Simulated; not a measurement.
# La2O6Ti2, PBE +U: a self-consistent calculation at fixed positions

Program: an electronic-structure code (development build), plane waves with its own PAW datasets. The cell is a known structure type with other elements put in, at an estimated volume. It was generated, and needn't be a real material.

## Input

Lengths are in Å, energies in eV and positions fractional. Keys for the starting density, mixing and convergence are left out.

```yaml
crystal:
  lattice:
    - [3.89424, 3.89424, 0.0]
    - [3.89424, -3.89424, 0.0]
    - [0.0, 0.0, 3.89424]
  atoms:
    - { symbol: La, position: [0.0, 0.0, 0.0] }
    - { symbol: La, position: [0.5, 0.5, 0.0] }
    - { symbol: O, position: [0.0, 0.5, 0.0] }
    - { symbol: O, position: [0.5, 0.0, 0.0] }
    - { symbol: O, position: [0.25, 0.75, 0.5] }
    - { symbol: O, position: [0.75, 0.25, 0.5] }
    - { symbol: O, position: [0.25, 0.25, 0.5] }
    - { symbol: O, position: [0.75, 0.75, 0.5] }
    - { symbol: Ti, position: [0.0, 0.5, 0.5], spin: 1.0 }
    - { symbol: Ti, position: [0.5, 0.0, 0.5], spin: -1.0 }
kpoints:
  mp_grid: { grid: [3, 3, 5], shift: [0.0, 0.0, 0.0] }
magnetization:
  spin_polarized: true
scf:
  occupations: { method: fermi_dirac }
hamiltonian:
  pseudopotentials: { kind: paw }
  xc: pbe
  hubbard:
    projectors: all-electron-ortho-atomic
    sites:
      - { species: Ti, l: d, u_eff: 6.92 }
      - { species: O, l: p, u_eff: 0.0 }
    v: [{ species: [Ti, O], l: [d, p], v: 1.03, r_cut: 2.337 }]
basis:
  ecutwfc: 420
```

## Result

- Free energy: -20912.0689 eV per cell, -2091.2069 eV per atom (its zero depends on the PAW datasets)
- Energy extrapolated to zero smearing: -20912.0682 eV per cell
- Valence electrons: 82
- k-points at the start of the run: 23 (the crystal's symmetry wasn't imposed)
- Spin: collinear
- Total spin moment of the cell: about 0.0 μB

Electrons near each atom are the smooth valence density's integral over a sphere (radii in Å: La 1.40, O 0.95, Ti 1.40). The spheres may overlap, only waves up to 11 Å⁻¹ are summed, and the values aren't ionic charges. The spin moments are the program's own, from other spheres that don't overlap.

| Atom | Electrons | Spin moment, μB |
|---|---|---|
| La 1 | 8.13 | 0.00 |
| La 2 | 8.13 | 0.00 |
| O 3 | 5.80 | -0.01 |
| O 4 | 5.80 | 0.01 |
| O 5 | 5.80 | 0.01 |
| O 6 | 5.80 | 0.01 |
| O 7 | 5.80 | -0.01 |
| O 8 | 5.80 | -0.01 |
| Ti 9 | 12.27 | 0.65 |
| Ti 10 | 12.27 | -0.65 |

Long-wave Fourier components of the smooth valence density, as the integral over the cell of the density times exp(-iG·r), in electrons:

| h k l | d, Å | Re | Im |
|---|---|---|---|
| 1 1 0 | 3.894 | -16.0 | 0.00 |
| 0 0 1 | 3.894 | -16.1 | 0.00 |
| 1 -1 0 | 3.894 | -16.0 | 0.00 |
| 1 0 1 | 3.180 | 0.09 | 0.00 |
| 1 0 -1 | 3.180 | -0.09 | 0.00 |
| 1 1 1 | 2.754 | 11.9 | 0.00 |
| 1 1 -1 | 2.754 | 11.7 | 0.00 |
| 2 0 0 | 2.754 | 11.8 | 0.00 |
| 0 2 0 | 2.754 | 11.8 | 0.00 |
| 1 -1 1 | 2.754 | 11.7 | 0.00 |
| 1 -1 -1 | 2.754 | 11.9 | 0.00 |
| 1 2 0 | 2.463 | -0.08 | 0.00 |
| 1 -2 0 | 2.463 | 0.08 | 0.00 |
| 2 1 0 | 2.463 | 0.08 | 0.00 |

This state isn't known to be the ground state.
